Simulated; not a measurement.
# IrB6Ba2Ca, a composed functional: a self-consistent calculation at fixed positions

Program: an electronic-structure code (development build), plane waves with its own PAW datasets. The cell is a known structure type with other elements put in, then strained and with its atoms displaced. It was generated, and needn't be a real material.

## Input

Lengths are in Å, energies in eV and positions fractional. Keys for the starting density, mixing and convergence are left out.

```yaml
crystal:
  lattice:
    - [-0.00846, 4.199859, 4.335598]
    - [4.226161, -0.148431, 4.475569]
    - [3.956717, 4.070386, 0.121013]
  atoms:
    - { symbol: Ir, position: [0.513159, 0.486813, 0.484322] }
    - { symbol: B, position: [0.784703, 0.276506, 0.230679] }
    - { symbol: B, position: [0.269612, 0.707658, 0.283764] }
    - { symbol: B, position: [0.264021, 0.737454, 0.740734] }
    - { symbol: B, position: [0.733046, 0.290713, 0.729455] }
    - { symbol: B, position: [0.266891, 0.263918, 0.742445] }
    - { symbol: B, position: [0.744658, 0.714558, 0.277398] }
    - { symbol: Ba, position: [0.276732, 0.257024, 0.224884] }
    - { symbol: Ba, position: [0.765326, 0.756341, 0.727479] }
    - { symbol: Ca, position: [0.011488, 0.014293, 0.985252] }
kpoints:
  mp_grid: { grid: [4, 4, 4], shift: [0.0, 0.0, 0.5] }
magnetization:
  spin_polarized: false
scf:
  occupations: { method: fermi_dirac }
  lower_state_search: "off"
hamiltonian:
  pseudopotentials: { kind: paw }
  xc: { exchange: pbe, correlation: pbe }
basis:
  ecutwfc: 420
```

## Result

- Free energy: -26573.3620 eV per cell, -2657.3362 eV per atom (its zero depends on the PAW datasets)
- Energy extrapolated to zero smearing: -26573.2636 eV per cell
- Valence electrons: 65
- k-points at the start of the run: 32
- Spin: not polarised

Electrons near each atom are the smooth valence density's integral over a sphere (radii in Å: Ir 1.40, B 1.15, Ba 1.40, Ca 1.40). The spheres may overlap, only waves up to 11 Å⁻¹ are summed, and the values aren't ionic charges.

| Atom | Electrons |
|---|---|
| Ir 1 | 17.17 |
| B 2 | 2.91 |
| B 3 | 2.90 |
| B 4 | 2.63 |
| B 5 | 2.78 |
| B 6 | 2.71 |
| B 7 | 2.66 |
| Ba 8 | 7.56 |
| Ba 9 | 7.55 |
| Ca 10 | 9.49 |

Long-wave Fourier components of the smooth valence density, as its integral over the cell times exp(-iG·r), in electrons:

| h k l | d, Å | Re | Im |
|---|---|---|---|
| 0 1 0 | 5.082 | -8.22 | -1.92 |
| 1 0 0 | 4.864 | -6.59 | 0.56 |
| 1 1 1 | 4.841 | -6.50 | -1.86 |
| 0 0 1 | 4.658 | -6.45 | -0.52 |
| 1 1 0 | 4.339 | 13.0 | -0.11 |
| 1 0 1 | 4.202 | 13.0 | -0.31 |
| 0 1 1 | 4.083 | 12.6 | 0.83 |
| 1 2 1 | 3.069 | 20.2 | 0.69 |
| 1 -1 0 | 3.031 | 20.1 | -2.17 |
| 0 1 -1 | 3.021 | 20.0 | -3.38 |
| 2 1 1 | 3.017 | 19.7 | -2.11 |
| 1 0 -1 | 2.886 | 18.6 | -3.76 |
| 1 1 2 | 2.835 | 18.3 | 2.78 |
| 1 2 0 | 2.659 | -4.29 | -1.81 |

This state isn't known to be the ground state.
